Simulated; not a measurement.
# Se4Ca2Ag2, PBE: a self-consistent calculation at fixed positions

Program: an electronic-structure code (development build), plane waves with its own PAW datasets. The cell is a known structure type with other elements put in, at an estimated volume. It was generated, and needn't be a real material.

## Input

Lengths are in Å, energies in eV and positions fractional. Keys for the starting density, mixing and convergence are left out.

```yaml
crystal:
  lattice:
    - [0.0, 7.951003, 0.0]
    - [7.951003, 0.0, 0.0]
    - [3.975501, 3.975501, -6.17915]
  atoms:
    - { symbol: Se, position: [0.77, 0.77, 0.46] }
    - { symbol: Se, position: [0.52, 0.02, 0.96] }
    - { symbol: Ca, position: [0.0, 0.0, 0.0] }
    - { symbol: Ca, position: [0.75, 0.25, 0.5] }
    - { symbol: Ag, position: [0.54, 0.54, 0.92] }
    - { symbol: Ag, position: [0.29, 0.79, 0.42] }
    - { symbol: Se, position: [0.23, 0.23, 0.54] }
    - { symbol: Se, position: [0.98, 0.48, 0.04] }
kpoints:
  mp_grid: { grid: [3, 3, 3], shift: [0.0, 0.0, 0.0] }
magnetization:
  spin_polarized: false
scf:
  occupations: { method: fermi_dirac, width: 0.1063 }
  lower_state_search: "off"
hamiltonian:
  pseudopotentials: { kind: paw }
  xc: pbe
basis:
  ecutwfc: 420
```

## Result

- Free energy: -40691.3662 eV per cell, -5086.4208 eV per atom (its zero depends on the PAW datasets)
- Energy extrapolated to zero smearing: -40691.1438 eV per cell
- Valence electrons: 122
- k-points at the start of the run: 6
- Spin: not polarised

Electrons near each atom are the smooth valence density's integral over a sphere (radii in Å: Se 1.40, Ca 1.40, Ag 1.40). The spheres may overlap, only waves up to 11 Å⁻¹ are summed, and the values aren't ionic charges.

| Atom | Electrons |
|---|---|
| Se 1 | 14.80 |
| Se 2 | 14.80 |
| Ca 3 | 8.28 |
| Ca 4 | 8.28 |
| Ag 5 | 17.69 |
| Ag 6 | 17.69 |
| Se 7 | 14.75 |
| Se 8 | 14.75 |

Long-wave Fourier components of the smooth valence density, as its integral over the cell times exp(-iG·r), in electrons:

| h k l | d, Å | Re | Im |
|---|---|---|---|
| 0 1 0 | 6.687 | -0.40 | 8.96 |
| 1 0 0 | 6.687 | -8.96 | -0.40 |
| 0 1 1 | 6.687 | -0.40 | -8.96 |
| 1 0 1 | 6.687 | -8.96 | 0.40 |
| 1 1 0 | 4.159 | -10.1 | -14.6 |
| 1 -1 1 | 4.159 | -10.1 | 14.6 |
| 1 -1 -1 | 4.159 | -10.1 | -14.6 |
| 1 1 2 | 4.159 | -10.1 | 14.6 |
| 0 2 1 | 3.975 | 93.9 | 0.00 |
| 2 0 1 | 3.975 | 93.9 | 0.00 |
| 0 1 -1 | 3.658 | -22.9 | -3.40 |
| 1 0 -1 | 3.658 | -3.40 | 22.9 |
| 0 1 2 | 3.658 | -22.9 | 3.40 |
| 1 0 2 | 3.658 | -3.40 | -22.9 |

This state isn't known to be the ground state.
